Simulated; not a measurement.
# Mg2F4, PBE: a self-consistent calculation at fixed positions

Program: an electronic-structure code (development build), plane waves with its own PAW datasets. The cell matches entry 9007434 of the Crystallography Open Database, at 1.013 times its volume per atom.

## Input

Lengths are in Å, energies in eV and positions fractional. Keys for the starting density, mixing and convergence are left out.

```yaml
crystal:
  lattice:
    - [4.64544, 0.0, 0.0]
    - [0.0, 4.64544, 0.0]
    - [0.0, 0.0, 3.065488]
  atoms:
    - { symbol: Mg, position: [0.0, 0.0, 0.0] }
    - { symbol: Mg, position: [0.5, 0.5, 0.5] }
    - { symbol: F, position: [0.303, 0.303, 0.0] }
    - { symbol: F, position: [0.197, 0.803, 0.5] }
    - { symbol: F, position: [0.697, 0.697, 0.0] }
    - { symbol: F, position: [0.803, 0.197, 0.5] }
kpoints:
  mp_grid: { grid: [4, 4, 6], shift: [0.5, 0.5, 0.5] }
magnetization:
  spin_polarized: false
scf:
  occupations: { method: fermi_dirac }
  lower_state_search: "off"
hamiltonian:
  pseudopotentials: { kind: paw }
  xc: pbe
basis:
  ecutwfc: 420
```

## Result

- Free energy: -7091.0909 eV per cell, -1181.8485 eV per atom (its zero depends on the PAW datasets)
- Energy extrapolated to zero smearing: -7091.0909 eV per cell
- Valence electrons: 48
- k-points at the start of the run: 9
- Spin: not polarised

Electrons near each atom are the smooth valence density's integral over a sphere (radii in Å: Mg 1.40, F 0.96). The spheres may overlap, only waves up to 11 Å⁻¹ are summed, and the values aren't ionic charges.

| Atom | Electrons |
|---|---|
| Mg 1 | 9.81 |
| Mg 2 | 9.81 |
| F 3 | 6.78 |
| F 4 | 6.78 |
| F 5 | 6.78 |
| F 6 | 6.78 |

Long-wave Fourier components of the smooth valence density, as its integral over the cell times exp(-iG·r), in electrons:

| h k l | d, Å | Re | Im |
|---|---|---|---|
| 1 1 0 | 3.285 | 17.1 | 0.00 |
| 1 -1 0 | 3.285 | 17.1 | 0.00 |
| 0 1 1 | 2.559 | 6.63 | 0.00 |
| 0 1 -1 | 2.559 | 6.63 | 0.00 |
| 1 0 1 | 2.559 | 6.63 | 0.00 |
| 1 0 -1 | 2.559 | 6.63 | 0.00 |
| 0 2 0 | 2.323 | -1.95 | 0.00 |
| 2 0 0 | 2.323 | -1.95 | 0.00 |
| 1 1 1 | 2.241 | -16.1 | 0.00 |
| 1 1 -1 | 2.241 | -16.1 | 0.00 |
| 1 -1 1 | 2.241 | 16.1 | 0.00 |
| 1 -1 -1 | 2.241 | 16.1 | 0.00 |
| 1 2 0 | 2.078 | 9.78 | 0.00 |
| 1 -2 0 | 2.078 | -9.78 | 0.00 |

This state isn't known to be the ground state.
